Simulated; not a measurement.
# Yb4Cd4Au4, a composed functional +U: a self-consistent calculation at fixed positions

Program: an electronic-structure code (development build), plane waves with its own PAW datasets. The cell is strained, with displaced atoms. It was generated, and needn't be a real material.

## Input

Lengths are in Å, energies in eV and positions fractional. Keys for the starting density, mixing and convergence are left out.

```yaml
crystal:
  lattice:
    - [7.392047, -0.19037, -0.039613]
    - [-0.112649, 4.199316, 0.016059]
    - [-0.047418, 0.032487, 8.810278]
  atoms:
    - { symbol: Yb, position: [0.024205, 0.281754, 0.693181] }
    - { symbol: Yb, position: [0.446969, 0.737786, 0.142338] }
    - { symbol: Yb, position: [0.542508, 0.241761, 0.826154] }
    - { symbol: Yb, position: [0.971244, 0.710135, 0.314887] }
    - { symbol: Cd, position: [0.131605, 0.237269, 0.052243] }
    - { symbol: Cd, position: [0.301877, 0.756586, 0.606436] }
    - { symbol: Cd, position: [0.634913, 0.212823, 0.439499] }
    - { symbol: Cd, position: [0.869963, 0.761376, 0.910323] }
    - { symbol: Au, position: [0.24277, 0.163906, 0.407045] }
    - { symbol: Au, position: [0.26294, 0.683836, 0.849806] }
    - { symbol: Au, position: [0.729412, 0.261465, 0.119611] }
    - { symbol: Au, position: [0.74617, 0.90137, 0.628718] }
kpoints:
  mp_grid: { grid: [3, 4, 2], shift: [0.5, 0.0, 0.5] }
magnetization:
  spin_polarized: false
scf:
  occupations: { method: gaussian, width: 0.0314 }
hamiltonian:
  pseudopotentials: { kind: paw }
  xc:
    exchange: { pbe: { weight: 1.0, kappa: 0.59, mu: 0.2711 } }
    correlation: { pbe: 1.0 }
  hubbard:
    projectors: all-electron-ortho-atomic
    sites: [{ species: Yb, l: f, u_eff: 3.13 }]
basis:
  ecutwfc: 420
```

## Result

- Free energy: -141415.8058 eV per cell, -11784.6505 eV per atom (its zero depends on the PAW datasets)
- Energy extrapolated to zero smearing: -141415.8049 eV per cell
- Valence electrons: 252
- k-points at the start of the run: 12
- Spin: not polarised

Electrons near each atom are the smooth valence density's integral over a sphere (radii in Å: Yb 1.40, Cd 1.40, Au 1.40). The spheres may overlap, only waves up to 11 Å⁻¹ are summed, and the values aren't ionic charges.

| Atom | Electrons |
|---|---|
| Yb 1 | 22.30 |
| Yb 2 | 22.10 |
| Yb 3 | 22.19 |
| Yb 4 | 22.08 |
| Cd 5 | 18.83 |
| Cd 6 | 19.36 |
| Cd 7 | 19.01 |
| Cd 8 | 18.87 |
| Au 9 | 17.94 |
| Au 10 | 18.33 |
| Au 11 | 17.89 |
| Au 12 | 18.17 |

Eigenvalues of the Hubbard occupation matrices (for one spin):

- Yb 1 4f: 0.98 0.99 0.99 0.99 0.99 0.99 0.99
- Yb 2 4f: 0.98 0.99 0.99 0.99 0.99 0.99 0.99
- Yb 3 4f: 0.98 0.99 0.99 0.99 0.99 0.99 0.99
- Yb 4 4f: 0.99 0.99 0.99 0.99 0.99 0.99 1.00

Long-wave Fourier components of the smooth valence density, as its integral over the cell times exp(-iG·r), in electrons:

| h k l | d, Å | Re | Im |
|---|---|---|---|
| 0 0 1 | 8.810 | 5.52 | 17.0 |
| 1 0 0 | 7.384 | 5.14 | -4.65 |
| 1 0 -1 | 5.688 | -7.14 | 0.88 |
| 1 0 1 | 5.630 | 0.46 | 3.02 |
| 0 0 2 | 4.405 | -6.75 | -3.46 |
| 0 1 0 | 4.195 | 10.3 | -5.23 |
| 1 0 -2 | 3.800 | -7.89 | -8.01 |
| 0 1 1 | 3.798 | -13.0 | 6.66 |
| 0 1 -1 | 3.777 | -20.9 | 1.90 |
| 1 0 2 | 3.766 | -7.24 | 4.60 |
| 1 -1 0 | 3.732 | -22.6 | 5.95 |
| 2 0 0 | 3.692 | -5.42 | -6.12 |
| 1 1 0 | 3.568 | 6.44 | 15.9 |
| 1 -1 -1 | 3.451 | 28.2 | 11.4 |

This state isn't known to be the ground state.
